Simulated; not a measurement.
# Ni3Tb3Ga9, revPBE: a self-consistent calculation at fixed positions

Program: an electronic-structure code (development build), plane waves with its own PAW datasets. The cell is a known structure type with other elements put in, then strained and with its atoms displaced. It was generated, and needn't be a real material.

## Input

Lengths are in Å, energies in eV and positions fractional. Keys for the starting density, mixing and convergence are left out.

```yaml
crystal:
  lattice:
    - [6.350935, -0.036452, 0.04975]
    - [-0.036452, 6.405456, 0.029516]
    - [0.04975, 0.029516, 6.57699]
  atoms:
    - { symbol: Ni, position: [0.061879, 0.497471, 0.459187] }
    - { symbol: Ni, position: [0.555672, 0.043062, 0.485456] }
    - { symbol: Ni, position: [0.52873, 0.487637, 0.976709] }
    - { symbol: Tb, position: [0.492185, 0.975849, 0.000209] }
    - { symbol: Tb, position: [0.006862, 0.512686, 0.005461] }
    - { symbol: Tb, position: [0.005977, 0.026618, 0.445265] }
    - { symbol: Ga, position: [0.007481, 0.00288, 0.051084] }
    - { symbol: Ga, position: [0.315392, 0.2547, 0.321358] }
    - { symbol: Ga, position: [0.690518, 0.334805, 0.300973] }
    - { symbol: Ga, position: [0.650324, 0.630573, 0.255721] }
    - { symbol: Ga, position: [0.311255, 0.726876, 0.357508] }
    - { symbol: Ga, position: [0.326492, 0.702416, 0.722771] }
    - { symbol: Ga, position: [0.736877, 0.724126, 0.688582] }
    - { symbol: Ga, position: [0.671981, 0.324535, 0.728629] }
    - { symbol: Ga, position: [0.358102, 0.291833, 0.702415] }
kpoints:
  mp_grid: { grid: [3, 3, 3], shift: [0.0, 0.5, 0.5] }
magnetization:
  spin_polarized: false
scf:
  occupations: { method: fermi_dirac }
  lower_state_search: "off"
hamiltonian:
  pseudopotentials: { kind: paw }
  xc: revpbe
basis:
  ecutwfc: 420
```

## Result

- Free energy: -81452.3280 eV per cell, -5430.1552 eV per atom (its zero depends on the PAW datasets)
- Energy extrapolated to zero smearing: -81451.0593 eV per cell
- Valence electrons: 228
- k-points at the start of the run: 14
- Spin: not polarised

Electrons near each atom are the smooth valence density's integral over a sphere (radii in Å: Ni 1.38, Tb 1.40, Ga 1.40). The spheres may overlap, only waves up to 11 Å⁻¹ are summed, and the values aren't ionic charges.

| Atom | Electrons |
|---|---|
| Ni 1 | 17.59 |
| Ni 2 | 17.76 |
| Ni 3 | 18.04 |
| Tb 4 | 16.95 |
| Tb 5 | 16.89 |
| Tb 6 | 17.06 |
| Ga 7 | 11.89 |
| Ga 8 | 12.42 |
| Ga 9 | 12.78 |
| Ga 10 | 12.85 |
| Ga 11 | 12.38 |
| Ga 12 | 12.23 |
| Ga 13 | 12.04 |
| Ga 14 | 12.73 |
| Ga 15 | 12.59 |

Long-wave Fourier components of the smooth valence density, as its integral over the cell times exp(-iG·r), in electrons:

| h k l | d, Å | Re | Im |
|---|---|---|---|
| 0 0 1 | 6.576 | -15.7 | -10.7 |
| 0 1 0 | 6.405 | -19.1 | -5.87 |
| 1 0 0 | 6.350 | -28.1 | 1.00 |
| 0 1 1 | 4.610 | -17.4 | 2.34 |
| 1 0 1 | 4.604 | -11.0 | -5.97 |
| 0 1 -1 | 4.567 | -9.33 | 13.9 |
| 1 -1 0 | 4.536 | -7.51 | -8.98 |
| 1 0 -1 | 4.533 | -6.54 | 21.5 |
| 1 1 0 | 4.484 | -1.79 | 2.48 |
| 1 -1 1 | 3.742 | 11.3 | -10.1 |
| 1 1 1 | 3.735 | -4.14 | -17.6 |
| 1 -1 -1 | 3.726 | 10.7 | -8.57 |
| 1 1 -1 | 3.675 | 20.1 | -13.0 |
| 0 0 2 | 3.288 | 23.8 | 20.5 |

This state isn't known to be the ground state.
